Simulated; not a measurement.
# F6CuSn, PBE with spin-orbit coupling: a self-consistent calculation at fixed positions

Program: an electronic-structure code (development build), plane waves with its own PAW datasets. The cell is a known structure type with other elements put in, then strained and with its atoms displaced. It was generated, and needn't be a real material.

## Input

Lengths are in Å, energies in eV and positions fractional. Keys for the starting density, mixing and convergence are left out.

```yaml
crystal:
  lattice:
    - [5.329283, -0.000803, -0.00033]
    - [-2.665337, 4.615117, -0.000123]
    - [-2.665167, 1.538345, 4.740305]
  atoms:
    - { symbol: F, position: [0.41873, 0.980107, 0.249471] }
    - { symbol: F, position: [0.016654, 0.185807, 0.250453] }
    - { symbol: F, position: [0.795023, 0.578206, 0.246181] }
    - { symbol: F, position: [0.584728, 0.022478, 0.752014] }
    - { symbol: F, position: [0.978602, 0.819683, 0.748904] }
    - { symbol: F, position: [0.189799, 0.41739, 0.752436] }
    - { symbol: Cu, position: [0.498596, 0.502446, 0.499287], spin: 1, spin_axis: [-0.47158, 0.2722, 0.83876] }
    - { symbol: Sn, position: [0.007613, 0.002907, 0.997528] }
kpoints:
  mp_grid: { grid: [4, 4, 4], shift: [0.0, 0.0, 0.5] }
magnetization:
  noncollinear: true
  spin_orbit: true
scf:
  occupations: { method: fermi_dirac }
hamiltonian:
  pseudopotentials: { kind: paw_fr }
  xc: pbe
basis:
  ecutwfc: 420
```

## Result

- Free energy: -17499.9920 eV per cell, -2187.4990 eV per atom (its zero depends on the PAW datasets)
- Energy extrapolated to zero smearing: -17499.9183 eV per cell
- Valence electrons: 75
- k-points at the start of the run: 64
- Spin: spinor wavefunctions
- Total spin moment of the cell: about (-0.6, 0.0, 0.7) μB

Electrons near each atom are the smooth valence density's integral over a sphere (radii in Å: F 0.96, Cu 1.40, Sn 1.40). The spheres may overlap, only waves up to 11 Å⁻¹ are summed, and the values aren't ionic charges. The spin moments are the program's own, under a smooth weight round each atom that overlaps its neighbours', so an atom can show some of a neighbour's spin and they needn't add up to the total.

| Atom | Electrons | Spin moment (x, y, z), μB |
|---|---|---|
| F 1 | 6.66 | -0.03, 0.00, 0.04 |
| F 2 | 6.64 | -0.04, 0.00, 0.05 |
| F 3 | 6.63 | -0.05, 0.00, 0.05 |
| F 4 | 6.64 | -0.04, 0.00, 0.05 |
| F 5 | 6.67 | -0.03, 0.00, 0.03 |
| F 6 | 6.66 | -0.03, 0.00, 0.04 |
| Cu 7 | 17.50 | -0.40, 0.01, 0.47 |
| Sn 8 | 12.64 | 0.00, 0.00, 0.01 |

Long-wave Fourier components of the smooth valence density, as its integral over the cell times exp(-iG·r), in electrons:

| h k l | d, Å | Re | Im |
|---|---|---|---|
| 0 0 1 | 4.740 | -5.68 | 0.09 |
| 1 -1 -1 | 4.390 | 0.25 | -0.71 |
| 0 1 0 | 4.389 | 0.57 | -0.28 |
| 1 0 0 | 4.389 | -0.38 | -0.12 |
| 1 -1 0 | 3.872 | 22.2 | 0.41 |
| 1 0 -1 | 3.871 | 21.0 | -1.04 |
| 0 1 1 | 3.871 | 21.3 | 0.07 |
| 1 -1 -2 | 2.817 | 24.6 | -0.38 |
| 0 1 -1 | 2.817 | 24.6 | -0.76 |
| 1 0 1 | 2.816 | 24.9 | 0.54 |
| 1 -2 -1 | 2.665 | 7.04 | -0.21 |
| 2 -1 -1 | 2.665 | 6.58 | -0.45 |
| 1 1 0 | 2.664 | 8.29 | -0.89 |
| 1 0 -2 | 2.421 | -11.0 | -0.77 |

This state isn't known to be the ground state.
